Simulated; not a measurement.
# CoO2H2, a composed functional: a self-consistent calculation at fixed positions

Program: an electronic-structure code (development build), plane waves with its own PAW datasets. The cell is strained, with displaced atoms. It was generated, and needn't be a real material.

## Input

Lengths are in Å, energies in eV and positions fractional. Keys for the starting density, mixing and convergence are left out.

```yaml
crystal:
  lattice:
    - [3.088301, -0.008005, 0.040149]
    - [-1.551083, 2.628357, -0.068564]
    - [0.058636, -0.081772, 4.535423]
  atoms:
    - { symbol: Co, position: [0.998581, 0.000812, 0.996081] }
    - { symbol: O, position: [0.33073, 0.664505, 0.223175] }
    - { symbol: O, position: [0.673937, 0.335182, 0.78102] }
    - { symbol: H, position: [0.331161, 0.669531, 0.425018] }
    - { symbol: H, position: [0.669068, 0.331947, 0.571381] }
kpoints:
  mp_grid: { grid: [4, 4, 2], shift: [0, 0, 0] }
magnetization:
  spin_polarized: false
scf:
  occupations: { method: fermi_dirac }
hamiltonian:
  pseudopotentials: { kind: paw }
  xc:
    exchange: pbe
    correlation: pbe
    exx: { coeff: 0.346, omega: 0.19 }
basis:
  ecutwfc: 420
```

## Result

The hybrid ran on the mesh above. Its free energy and density were then corrected to a 7×7×4 mesh, by adding the change that a PBE run showed between the two meshes.

- Free energy: -6288.4319 eV per cell, -1257.6864 eV per atom (its zero depends on the PAW datasets)
- Valence electrons: 31
- k-points at the start of the run: 20
- Spin: not polarised

Electrons near each atom are the smooth valence density's integral over a sphere (radii in Å: Co 1.39, O 0.95, H 0.66). The spheres may overlap, only waves up to 11 Å⁻¹ are summed, and the values aren't ionic charges.

| Atom | Electrons |
|---|---|
| Co 1 | 17.00 |
| O 2 | 5.98 |
| O 3 | 5.95 |
| H 4 | 1.21 |
| H 5 | 1.11 |

Long-wave Fourier components of the smooth valence density, as the integral over the cell of the density times exp(-iG·r), in electrons:

| h k l | d, Å | Re | Im |
|---|---|---|---|
| 0 0 1 | 4.532 | 15.3 | 0.31 |
| 1 -1 0 | 2.666 | 7.03 | 0.24 |
| 1 0 0 | 2.656 | 7.42 | 0.15 |
| 0 1 0 | 2.623 | 7.11 | -0.05 |
| 1 -1 1 | 2.340 | 17.0 | 0.27 |
| 0 1 -1 | 2.307 | 3.96 | -0.42 |
| 1 0 1 | 2.295 | 3.88 | 0.56 |
| 1 0 -1 | 2.288 | 16.9 | -0.19 |
| 0 0 2 | 2.266 | 4.24 | 0.72 |
| 1 -1 -1 | 2.258 | 4.05 | -0.11 |
| 0 1 1 | 2.235 | 16.6 | 0.15 |
| 1 -1 2 | 1.762 | 11.8 | 0.36 |
| 0 1 -2 | 1.746 | 9.56 | -0.44 |
| 1 0 2 | 1.727 | 9.38 | 0.47 |

A later search on this cell and these settings reached a state 19 meV per atom lower, so the state above isn't the ground state. Spin polarisation was switched off, and a magnetic state may lie much lower.
